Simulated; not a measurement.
# SrTbSe2, r2SCAN: a self-consistent calculation at fixed positions

Program: an electronic-structure code (development build), plane waves with its own PAW datasets. The cell is a known structure type with other elements put in, at an estimated volume. It was generated, and needn't be a real material.

## Input

Lengths are in Å, energies in eV and positions fractional. Keys for the starting density, mixing and convergence are left out.

```yaml
crystal:
  lattice:
    - [4.14361, 0.0, 0.0]
    - [-2.071805, 3.588477, 0.0]
    - [-2.071805, 1.196159, 7.459377]
  atoms:
    - { symbol: Sr, position: [0.0, 0.0, 0.0] }
    - { symbol: Tb, position: [0.5, 0.5, 0.5] }
    - { symbol: Se, position: [0.23463, 0.76537, 0.70389] }
    - { symbol: Se, position: [0.76537, 0.23463, 0.29611] }
kpoints:
  mp_grid: { grid: [5, 5, 3], shift: [0.0, 0.0, 0.5] }
magnetization:
  spin_polarized: false
scf:
  occupations: { method: cold, width: 0.1616 }
hamiltonian:
  pseudopotentials: { kind: paw }
  xc: r2scan
basis:
  ecutwfc: 500
```

## Result

- Free energy: -24471.2443 eV per cell, -6117.8111 eV per atom (its zero depends on the PAW datasets)
- Energy extrapolated to zero smearing: -24471.2238 eV per cell
- Valence electrons: 61
- k-points at the start of the run: 24
- Spin: not polarised

Electrons near each atom are the smooth valence density's integral over a sphere (radii in Å: Sr 1.40, Tb 1.40, Se 1.40). The spheres may overlap, only waves up to 11 Å⁻¹ are summed, and the values aren't ionic charges.

| Atom | Electrons |
|---|---|
| Sr 1 | 8.02 |
| Tb 2 | 16.87 |
| Se 3 | 15.21 |
| Se 4 | 15.21 |

Long-wave Fourier components of the smooth valence density, as its integral over the cell times exp(-iG·r), in electrons:

| h k l | d, Å | Re | Im |
|---|---|---|---|
| 0 0 1 | 7.459 | -17.3 | 0.00 |
| 0 0 2 | 3.730 | -1.70 | 0.00 |
| 0 1 0 | 3.543 | -5.19 | 0.00 |
| 1 -1 -1 | 3.543 | -5.20 | 0.00 |
| 1 0 0 | 3.543 | -5.19 | 0.00 |
| 0 1 1 | 3.417 | -5.25 | 0.00 |
| 1 0 -1 | 3.417 | -5.25 | 0.00 |
| 1 -1 0 | 3.417 | -5.24 | 0.00 |
| 0 1 -1 | 3.021 | 36.8 | 0.00 |
| 1 0 1 | 3.021 | 36.8 | 0.00 |
| 1 -1 -2 | 3.021 | 36.8 | 0.00 |
| 0 1 2 | 2.800 | 2.87 | 0.00 |
| 1 0 -2 | 2.800 | 2.87 | 0.00 |
| 1 -1 1 | 2.800 | 2.87 | 0.00 |

This state isn't known to be the ground state.
